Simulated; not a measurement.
# S4GeSrLi2, r2SCAN: a self-consistent calculation at fixed positions

Program: an electronic-structure code (development build), plane waves with its own PAW datasets. The cell is a crystal's, with a point defect. It was generated, and needn't be a real material.

## Input

Lengths are in Å, energies in eV and positions fractional. Keys for the starting density, mixing and convergence are left out.

```yaml
crystal:
  lattice:
    - [-3.309521, 3.297954, 3.880382]
    - [3.289011, -3.341102, 3.899489]
    - [3.281485, 3.313067, -3.9168]
  atoms:
    - { symbol: S, position: [0.510921, 0.507348, 0.008997] }
    - { symbol: S, position: [0.139525, 0.51997, 0.984855] }
    - { symbol: S, position: [0.47277, 0.460642, 0.615955] }
    - { symbol: Ge, position: [0.530704, 0.15185, 0.003519] }
    - { symbol: S, position: [0.862296, 0.855115, 0.397563] }
    - { symbol: Sr, position: [0.995809, 0.996486, 0.997306] }
    - { symbol: Li, position: [0.765832, 0.252775, 0.502848] }
    - { symbol: Li, position: [0.254208, 0.742829, 0.494562] }
kpoints:
  mp_grid: { grid: [4, 4, 4], shift: [0.5, 0.0, 0.0] }
magnetization:
  spin_polarized: false
scf:
  occupations: { method: fermi_dirac }
  lower_state_search: "off"
hamiltonian:
  pseudopotentials: { kind: paw }
  xc: r2scan
total_charge: -1
basis:
  ecutwfc: 500
```

## Result

- Free energy: -11889.9093 eV per cell, -1486.2387 eV per atom (its zero depends on the PAW datasets)
- Energy extrapolated to zero smearing: -11889.8608 eV per cell
- Valence electrons: 55
- k-points at the start of the run: 32
- Spin: not polarised

Electrons near each atom are the smooth valence density's integral over a sphere (radii in Å: S 1.32, Ge 1.40, Sr 1.40, Li 1.40). The spheres may overlap, only waves up to 11 Å⁻¹ are summed, and the values aren't ionic charges.

| Atom | Electrons |
|---|---|
| S 1 | 5.66 |
| S 2 | 5.43 |
| S 3 | 5.42 |
| Ge 4 | 13.22 |
| S 5 | 5.45 |
| Sr 6 | 8.07 |
| Li 7 | 2.91 |
| Li 8 | 2.81 |

Long-wave Fourier components of the smooth valence density, as its integral over the cell times exp(-iG·r), in electrons:

| h k l | d, Å | Re | Im |
|---|---|---|---|
| 0 1 -1 | 5.065 | 3.86 | -6.25 |
| 1 0 -1 | 5.033 | -8.21 | 0.98 |
| 1 0 0 | 5.010 | -7.51 | 1.99 |
| 0 1 0 | 5.006 | 3.59 | -6.58 |
| 1 -1 0 | 4.680 | 3.16 | -5.51 |
| 0 0 1 | 4.640 | 15.8 | 0.29 |
| 1 1 -1 | 3.890 | -4.51 | 6.82 |
| 1 -1 1 | 3.305 | -2.97 | -4.94 |
| 1 -1 -1 | 3.285 | -2.39 | -5.14 |
| 1 1 -2 | 2.998 | 6.98 | 14.7 |
| 0 2 -1 | 2.997 | 8.33 | -15.1 |
| 2 0 -1 | 2.986 | 16.4 | -11.2 |
| 1 1 0 | 2.964 | 7.14 | 14.3 |
| 1 -2 1 | 2.776 | 4.17 | -11.6 |

This state isn't known to be the ground state.
